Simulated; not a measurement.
# Br2H2Ca2, r2SCAN: a self-consistent calculation at fixed positions

Program: an electronic-structure code (development build), plane waves with its own PAW datasets. The cell is a known structure type with other elements put in, then strained and with its atoms displaced. It was generated, and needn't be a real material.

## Input

Lengths are in Å, energies in eV and positions fractional. Keys for the starting density, mixing and convergence are left out.

```yaml
crystal:
  lattice:
    - [3.976424, 0.015124, 0.008996]
    - [0.015124, 3.986802, -0.008769]
    - [0.016001, -0.015597, 7.040677]
  atoms:
    - { symbol: Br, position: [0.25551, 0.257051, 0.642903] }
    - { symbol: Br, position: [0.796309, 0.793557, 0.357605] }
    - { symbol: H, position: [0.769029, 0.274275, 0.010083] }
    - { symbol: H, position: [0.239654, 0.723153, 0.997098] }
    - { symbol: Ca, position: [0.267779, 0.285837, 0.185941] }
    - { symbol: Ca, position: [0.768328, 0.750959, 0.813071] }
kpoints:
  mp_grid: { grid: [5, 5, 3], shift: [0.5, 0.5, 0.5] }
magnetization:
  spin_polarized: false
scf:
  occupations: { method: cold, width: 0.0267 }
  lower_state_search: "off"
hamiltonian:
  pseudopotentials: { kind: paw }
  xc: r2scan
basis:
  ecutwfc: 500
```

## Result

- Free energy: -9269.8519 eV per cell, -1544.9753 eV per atom (its zero depends on the PAW datasets)
- Energy extrapolated to zero smearing: -9269.8519 eV per cell
- Valence electrons: 36
- k-points at the start of the run: 38
- Spin: not polarised

Electrons near each atom are the smooth valence density's integral over a sphere (radii in Å: Br 1.40, H 0.66, Ca 1.40). The spheres may overlap, only waves up to 11 Å⁻¹ are summed, and the values aren't ionic charges.

| Atom | Electrons |
|---|---|
| Br 1 | 6.18 |
| Br 2 | 6.18 |
| H 3 | 0.67 |
| H 4 | 0.67 |
| Ca 5 | 8.38 |
| Ca 6 | 8.36 |

Long-wave Fourier components of the smooth valence density, as its integral over the cell times exp(-iG·r), in electrons:

| h k l | d, Å | Re | Im |
|---|---|---|---|
| 0 0 1 | 7.041 | 1.24 | -0.02 |
| 0 1 0 | 3.987 | -0.83 | 0.01 |
| 1 0 0 | 3.976 | 1.30 | -0.19 |
| 0 0 2 | 3.520 | -8.62 | -0.13 |
| 0 1 -1 | 3.476 | 4.40 | -0.31 |
| 1 0 1 | 3.469 | -6.10 | 0.40 |
| 0 1 1 | 3.462 | -7.11 | 0.51 |
| 1 0 -1 | 3.455 | 5.28 | -0.33 |
| 1 1 0 | 2.826 | -13.5 | 3.95 |
| 1 -1 0 | 2.805 | 14.0 | 0.06 |
| 0 1 -2 | 2.645 | 11.8 | -1.61 |
| 1 0 2 | 2.642 | -11.2 | 1.49 |
| 0 1 2 | 2.633 | -11.0 | 1.42 |
| 1 0 -2 | 2.630 | 11.1 | -1.50 |

This state isn't known to be the ground state.
